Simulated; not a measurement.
# Ba4As2, r2SCAN: a self-consistent calculation at fixed positions

Program: an electronic-structure code (development build), plane waves with its own PAW datasets. The cell is strained, with displaced atoms. It was generated, and needn't be a real material.

## Input

Lengths are in Å, energies in eV and positions fractional. Keys for the starting density, mixing and convergence are left out.

```yaml
crystal:
  lattice:
    - [-0.017476, 5.149136, 0.050425]
    - [5.122632, -0.017476, -0.014378]
    - [2.576906, 2.480511, -8.740787]
  atoms:
    - { symbol: Ba, position: [0.527168, 0.013053, 0.003999] }
    - { symbol: Ba, position: [0.970724, 0.487282, 0.986031] }
    - { symbol: Ba, position: [0.306506, 0.299517, 0.350584] }
    - { symbol: Ba, position: [0.691122, 0.684848, 0.644214] }
    - { symbol: As, position: [0.135286, 0.11875, 0.733478] }
    - { symbol: As, position: [0.857513, 0.862918, 0.28236] }
kpoints:
  mp_grid: { grid: [4, 4, 2], shift: [0.5, 0.5, 0.0] }
magnetization:
  spin_polarized: false
scf:
  occupations: { method: fermi_dirac }
  lower_state_search: "off"
hamiltonian:
  pseudopotentials: { kind: paw }
  xc: r2scan
basis:
  ecutwfc: 500
```

## Result

- Free energy: -33593.0548 eV per cell, -5598.8425 eV per atom (its zero depends on the PAW datasets)
- Energy extrapolated to zero smearing: -33593.0144 eV per cell
- Valence electrons: 70
- k-points at the start of the run: 16
- Spin: not polarised

Electrons near each atom are the smooth valence density's integral over a sphere (radii in Å: Ba 1.40, As 1.40). The spheres may overlap, only waves up to 11 Å⁻¹ are summed, and the values aren't ionic charges.

| Atom | Electrons |
|---|---|
| Ba 1 | 7.42 |
| Ba 2 | 7.43 |
| Ba 3 | 7.33 |
| Ba 4 | 7.35 |
| As 5 | 14.01 |
| As 6 | 14.00 |

Long-wave Fourier components of the smooth valence density, as its integral over the cell times exp(-iG·r), in electrons:

| h k l | d, Å | Re | Im |
|---|---|---|---|
| 0 0 1 | 8.758 | 2.48 | 0.58 |
| 1 0 0 | 4.966 | 12.1 | 2.61 |
| 0 1 1 | 4.924 | 8.92 | -2.07 |
| 1 0 1 | 4.913 | 10.2 | 2.31 |
| 0 1 0 | 4.909 | 13.4 | -0.20 |
| 0 0 2 | 4.379 | -15.3 | 2.98 |
| 1 0 -1 | 3.899 | -10.7 | -0.34 |
| 0 1 2 | 3.861 | -10.9 | -0.23 |
| 0 1 -1 | 3.840 | -9.84 | -2.02 |
| 1 0 2 | 3.825 | -10.4 | 4.72 |
| 1 -1 0 | 3.643 | 23.0 | -1.20 |
| 1 1 1 | 3.619 | 23.2 | 1.04 |
| 1 -1 -1 | 3.385 | -18.0 | 0.45 |
| 1 1 0 | 3.356 | -16.2 | -0.56 |

This state isn't known to be the ground state.
